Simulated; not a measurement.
# Au3Cd3Ce3, a composed functional: a self-consistent calculation at fixed positions

Program: an electronic-structure code (development build), plane waves with its own PAW datasets. The cell is strained, with displaced atoms. It was generated, and needn't be a real material.

## Input

Lengths are in Å, energies in eV and positions fractional. Keys for the starting density, mixing and convergence are left out.

```yaml
crystal:
  lattice:
    - [7.89706, 0.03831, 0.021584]
    - [-3.915352, 6.628674, 0.018394]
    - [0.011303, 0.017649, 4.123676]
  atoms:
    - { symbol: Au, position: [0.049855, 0.033364, 0.048856] }
    - { symbol: Cd, position: [0.795244, 0.995523, 0.525825] }
    - { symbol: Cd, position: [0.232392, 0.274978, 0.529113] }
    - { symbol: Cd, position: [0.001541, 0.72771, 0.533545] }
    - { symbol: Au, position: [0.378118, 0.724687, 0.489642] }
    - { symbol: Au, position: [0.693211, 0.332176, 0.464381] }
    - { symbol: Ce, position: [0.406759, 0.028368, 0.995903] }
    - { symbol: Ce, position: [0.605292, 0.58493, 0.019095] }
    - { symbol: Ce, position: [0.015393, 0.395894, 0.055226] }
kpoints:
  mp_grid: { grid: [3, 3, 5], shift: [0.5, 0.5, 0.0] }
magnetization:
  spin_polarized: false
scf:
  occupations: { method: fermi_dirac }
  lower_state_search: standard
hamiltonian:
  pseudopotentials: { kind: paw }
  xc: { exchange: r2scan, correlation: pbesol }
basis:
  ecutwfc: 500
```

## Result

- Free energy: -84166.8133 eV per cell, -9351.8681 eV per atom (its zero depends on the PAW datasets)
- Energy extrapolated to zero smearing: -84166.4930 eV per cell
- Valence electrons: 153
- k-points at the start of the run: 23
- Spin: not polarised

Electrons near each atom are the smooth valence density's integral over a sphere (radii in Å: Au 1.40, Cd 1.40, Ce 1.40). The spheres may overlap, only waves up to 11 Å⁻¹ are summed, and the values aren't ionic charges.

| Atom | Electrons |
|---|---|
| Au 1 | 18.10 |
| Cd 2 | 18.85 |
| Cd 3 | 18.98 |
| Cd 4 | 18.83 |
| Au 5 | 17.92 |
| Au 6 | 18.00 |
| Ce 7 | 9.30 |
| Ce 8 | 9.25 |
| Ce 9 | 9.33 |

Long-wave Fourier components of the smooth valence density, as its integral over the cell times exp(-iG·r), in electrons:

| h k l | d, Å | Re | Im |
|---|---|---|---|
| 1 0 0 | 6.819 | 17.4 | -2.24 |
| 1 -1 0 | 6.760 | 12.3 | 2.02 |
| 0 1 0 | 6.647 | 12.0 | -3.66 |
| 0 0 1 | 4.123 | -41.8 | -2.84 |
| 2 -1 0 | 3.948 | 23.3 | -18.6 |
| 1 1 0 | 3.881 | 14.8 | 1.44 |
| 1 -2 0 | 3.849 | 15.8 | 24.3 |
| 1 0 1 | 3.543 | 3.79 | -6.12 |
| 1 -1 1 | 3.521 | 9.17 | -4.85 |
| 1 -1 -1 | 3.520 | 10.3 | -8.73 |
| 0 1 1 | 3.518 | 3.23 | -4.76 |
| 1 0 -1 | 3.514 | 0.45 | -6.87 |
| 0 1 -1 | 3.491 | 10.9 | -7.70 |
| 2 0 0 | 3.409 | -1.89 | -0.09 |

This state isn't known to be the ground state.
